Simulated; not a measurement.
# Se4Lu2Ag2, r2SCAN0: a self-consistent calculation at fixed positions

Program: an electronic-structure code (development build), plane waves with its own PAW datasets. The cell is a known structure type with other elements put in, at an estimated volume. It was generated, and needn't be a real material.

## Input

Lengths are in Å, energies in eV and positions fractional. Keys for the starting density, mixing and convergence are left out.

```yaml
crystal:
  lattice:
    - [0.0, 7.977281, 0.0]
    - [7.977281, 0.0, 0.0]
    - [3.988641, 3.988641, -6.199572]
  atoms:
    - { symbol: Se, position: [0.77, 0.77, 0.46] }
    - { symbol: Se, position: [0.52, 0.02, 0.96] }
    - { symbol: Lu, position: [0.0, 0.0, 0.0] }
    - { symbol: Lu, position: [0.75, 0.25, 0.5] }
    - { symbol: Ag, position: [0.54, 0.54, 0.92] }
    - { symbol: Ag, position: [0.29, 0.79, 0.42] }
    - { symbol: Se, position: [0.23, 0.23, 0.54] }
    - { symbol: Se, position: [0.98, 0.48, 0.04] }
kpoints:
  mp_grid: { grid: [2, 2, 2], shift: [0, 0, 0] }
magnetization:
  spin_polarized: false
scf:
  occupations: { method: cold, width: 0.1013 }
hamiltonian:
  pseudopotentials: { kind: paw }
  xc: r2scan0
basis:
  ecutwfc: 500
```

## Result

The hybrid ran on the mesh above. Its free energy and density were then corrected to a 3×3×3 mesh, by adding the change that an r2SCAN run showed between the two meshes.

- Free energy: -66594.8574 eV per cell, -8324.3572 eV per atom (its zero depends on the PAW datasets)
- Valence electrons: 152
- k-points at the start of the run: 4
- Spin: not polarised

Electrons near each atom are the smooth valence density's integral over a sphere (radii in Å: Se 1.40, Lu 1.40, Ag 1.40). The spheres may overlap, only waves up to 11 Å⁻¹ are summed, and the values aren't ionic charges.

| Atom | Electrons |
|---|---|
| Se 1 | 14.89 |
| Se 2 | 14.89 |
| Lu 3 | 22.40 |
| Lu 4 | 22.40 |
| Ag 5 | 17.69 |
| Ag 6 | 17.69 |
| Se 7 | 14.85 |
| Se 8 | 14.85 |

Long-wave Fourier components of the smooth valence density, as its integral over the cell times exp(-iG·r), in electrons:

| h k l | d, Å | Re | Im |
|---|---|---|---|
| 0 1 0 | 6.709 | 13.6 | -5.11 |
| 0 1 1 | 6.709 | 13.6 | 5.11 |
| 1 0 0 | 6.709 | 5.11 | 13.6 |
| 1 0 1 | 6.709 | 5.11 | -13.6 |
| 1 1 0 | 4.172 | 15.3 | -14.7 |
| 1 1 2 | 4.172 | 15.3 | 14.7 |
| 1 -1 1 | 4.172 | 15.3 | 14.7 |
| 1 -1 -1 | 4.172 | 15.3 | -14.7 |
| 0 2 1 | 3.989 | 120 | 0.00 |
| 2 0 1 | 3.989 | 120 | 0.00 |
| 0 1 2 | 3.670 | -10.8 | -8.77 |
| 0 1 -1 | 3.670 | -10.8 | 8.77 |
| 1 0 2 | 3.670 | 8.77 | -10.8 |
| 1 0 -1 | 3.670 | 8.77 | 10.8 |

This state isn't known to be the ground state.
